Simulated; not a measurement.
# F11NaZr2Ag, PBE: a self-consistent calculation at fixed positions

Program: an electronic-structure code (development build), plane waves with its own PAW datasets. The cell is a slab in vacuum. It was generated, and needn't be a real material.

## Input

Lengths are in Å, energies in eV and positions fractional. Keys for the starting density, mixing and convergence are left out.

```yaml
crystal:
  lattice:
    - [5.810811, 0.0, 0.0]
    - [1.223563, -8.021316, 0.0]
    - [0.0, 0.0, 17.665058]
  atoms:
    - { symbol: F, position: [0.494559, 0.13504, 0.184317] }
    - { symbol: F, position: [0.903498, 0.526643, 0.119461] }
    - { symbol: F, position: [0.571388, 0.759246, 0.189794] }
    - { symbol: F, position: [0.788824, 0.880957, 0.093543] }
    - { symbol: Na, position: [0.015611, 0.984495, 0.009357] }
    - { symbol: F, position: [0.531642, 0.50088, 0.00697] }
    - { symbol: F, position: [0.244267, 0.270803, 0.033432] }
    - { symbol: F, position: [0.12975, 0.369256, 0.263117] }
    - { symbol: Zr, position: [0.7662, 0.982194, 0.214223] }
    - { symbol: Zr, position: [0.590189, 0.649914, 0.075112] }
    - { symbol: F, position: [0.020549, 0.813624, 0.243589] }
    - { symbol: F, position: [0.341611, 0.815766, 0.05068] }
    - { symbol: F, position: [0.368503, 0.541452, 0.17025] }
    - { symbol: F, position: [0.964033, 0.10877, 0.143356] }
    - { symbol: Ag, position: [0.201207, 0.33555, 0.153331] }
kpoints:
  mp_grid: { grid: [3, 3, 1], shift: [0.5, 0.0, 0.0] }
magnetization:
  spin_polarized: false
scf:
  occupations: { method: gaussian, width: 0.0781 }
  lower_state_search: "off"
hamiltonian:
  pseudopotentials: { kind: paw }
  xc: pbe
basis:
  ecutwfc: 420
```

## Result

- Free energy: -26344.3540 eV per cell, -1756.2903 eV per atom (its zero depends on the PAW datasets)
- Energy extrapolated to zero smearing: -26344.3325 eV per cell
- Valence electrons: 129
- k-points at the start of the run: 5
- Spin: not polarised

Electrons near each atom are the smooth valence density's integral over a sphere (radii in Å: F 0.96, Na 1.40, Zr 1.40, Ag 1.40). The spheres may overlap, only waves up to 11 Å⁻¹ are summed, and the values aren't ionic charges.

| Atom | Electrons |
|---|---|
| F 1 | 6.73 |
| F 2 | 6.69 |
| F 3 | 6.68 |
| F 4 | 6.70 |
| Na 5 | 8.19 |
| F 6 | 6.79 |
| F 7 | 6.61 |
| F 8 | 6.62 |
| Zr 9 | 10.16 |
| Zr 10 | 10.68 |
| F 11 | 6.69 |
| F 12 | 6.77 |
| F 13 | 6.64 |
| F 14 | 6.67 |
| Ag 15 | 18.05 |

Long-wave Fourier components of the smooth valence density, as the integral over the cell of the density times exp(-iG·r), in electrons:

| h k l | d, Å | Re | Im |
|---|---|---|---|
| 0 0 1 | 17.665 | 76.5 | -83.6 |
| 0 0 2 | 8.832 | -7.99 | -73.5 |
| 0 1 0 | 8.021 | -2.32 | 0.61 |
| 0 1 1 | 7.304 | -5.58 | 3.52 |
| 0 1 -1 | 7.304 | -0.84 | 2.05 |
| 0 1 2 | 5.938 | -4.27 | 11.4 |
| 0 1 -2 | 5.938 | -2.39 | 2.43 |
| 0 0 3 | 5.888 | -26.6 | -14.0 |
| 1 0 0 | 5.744 | 3.79 | -10.3 |
| 1 0 1 | 5.463 | -8.97 | -11.9 |
| 1 0 -1 | 5.463 | 2.04 | -0.03 |
| 1 1 0 | 5.044 | -12.8 | 5.52 |
| 1 1 1 | 4.850 | 11.8 | 11.9 |
| 1 1 -1 | 4.850 | -12.6 | -25.3 |

This state isn't known to be the ground state.
